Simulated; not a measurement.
# Cl8Pa2, a composed functional: a self-consistent calculation at fixed positions

Program: an electronic-structure code (development build), plane waves with its own PAW datasets. The cell matches entry 4031206 of the Crystallography Open Database, at 1.031 times its volume per atom.

## Input

Lengths are in Å, energies in eV and positions fractional. Keys for the starting density, mixing and convergence are left out.

```yaml
crystal:
  lattice:
    - [-4.231579, 4.231579, 3.778972]
    - [4.231579, -4.231579, 3.778972]
    - [4.231579, 4.231579, -3.778972]
  atoms:
    - { symbol: Cl, position: [0.352, 0.795, 0.557] }
    - { symbol: Cl, position: [0.795, 0.738, 0.443] }
    - { symbol: Cl, position: [0.738, 0.795, 0.943] }
    - { symbol: Cl, position: [0.795, 0.352, 0.057] }
    - { symbol: Cl, position: [0.648, 0.205, 0.443] }
    - { symbol: Cl, position: [0.205, 0.648, 0.943] }
    - { symbol: Cl, position: [0.262, 0.205, 0.057] }
    - { symbol: Cl, position: [0.205, 0.262, 0.557] }
    - { symbol: Pa, position: [0.125, 0.875, 0.25] }
    - { symbol: Pa, position: [0.875, 0.125, 0.75] }
kpoints:
  mp_grid: { grid: [3, 3, 3], shift: [0.5, 0.5, 0.5] }
magnetization:
  spin_polarized: false
scf:
  occupations: { method: fermi_dirac }
  lower_state_search: "off"
hamiltonian:
  pseudopotentials: { kind: paw }
  xc: { exchange: rpw86, correlation: lyp }
basis:
  ecutwfc: 420
```

## Result

- Free energy: -36244.1874 eV per cell, -3624.4187 eV per atom (its zero depends on the PAW datasets)
- Energy extrapolated to zero smearing: -36243.9004 eV per cell
- Valence electrons: 82
- k-points at the start of the run: 6
- Spin: not polarised

Electrons near each atom are the smooth valence density's integral over a sphere (radii in Å: Cl 1.28, Pa 1.40). The spheres may overlap, only waves up to 11 Å⁻¹ are summed, and the values aren't ionic charges.

| Atom | Electrons |
|---|---|
| Cl 1 | 6.25 |
| Cl 2 | 6.25 |
| Cl 3 | 6.25 |
| Cl 4 | 6.25 |
| Cl 5 | 6.25 |
| Cl 6 | 6.25 |
| Cl 7 | 6.25 |
| Cl 8 | 6.25 |
| Pa 9 | 9.57 |
| Pa 10 | 9.57 |

Long-wave Fourier components of the smooth valence density, as its integral over the cell times exp(-iG·r), in electrons:

| h k l | d, Å | Re | Im |
|---|---|---|---|
| 0 1 0 | 5.637 | 11.6 | 0.00 |
| 0 1 -1 | 5.637 | -11.6 | 0.00 |
| 1 0 0 | 5.637 | 11.6 | 0.00 |
| 1 0 -1 | 5.637 | 11.6 | 0.00 |
| 1 -1 -1 | 4.232 | 19.2 | 0.00 |
| 1 -1 1 | 4.232 | -19.2 | 0.00 |
| 0 1 1 | 3.384 | -0.97 | 0.00 |
| 1 -2 0 | 3.384 | 0.97 | 0.00 |
| 2 -1 -1 | 3.384 | -0.97 | 0.00 |
| 0 1 -2 | 3.384 | 0.97 | 0.00 |
| 1 0 1 | 3.384 | 0.97 | 0.00 |
| 1 0 -2 | 3.384 | 0.97 | 0.00 |
| 1 -2 1 | 3.384 | 0.97 | 0.00 |
| 2 -1 0 | 3.384 | 0.97 | 0.00 |

This state isn't known to be the ground state.
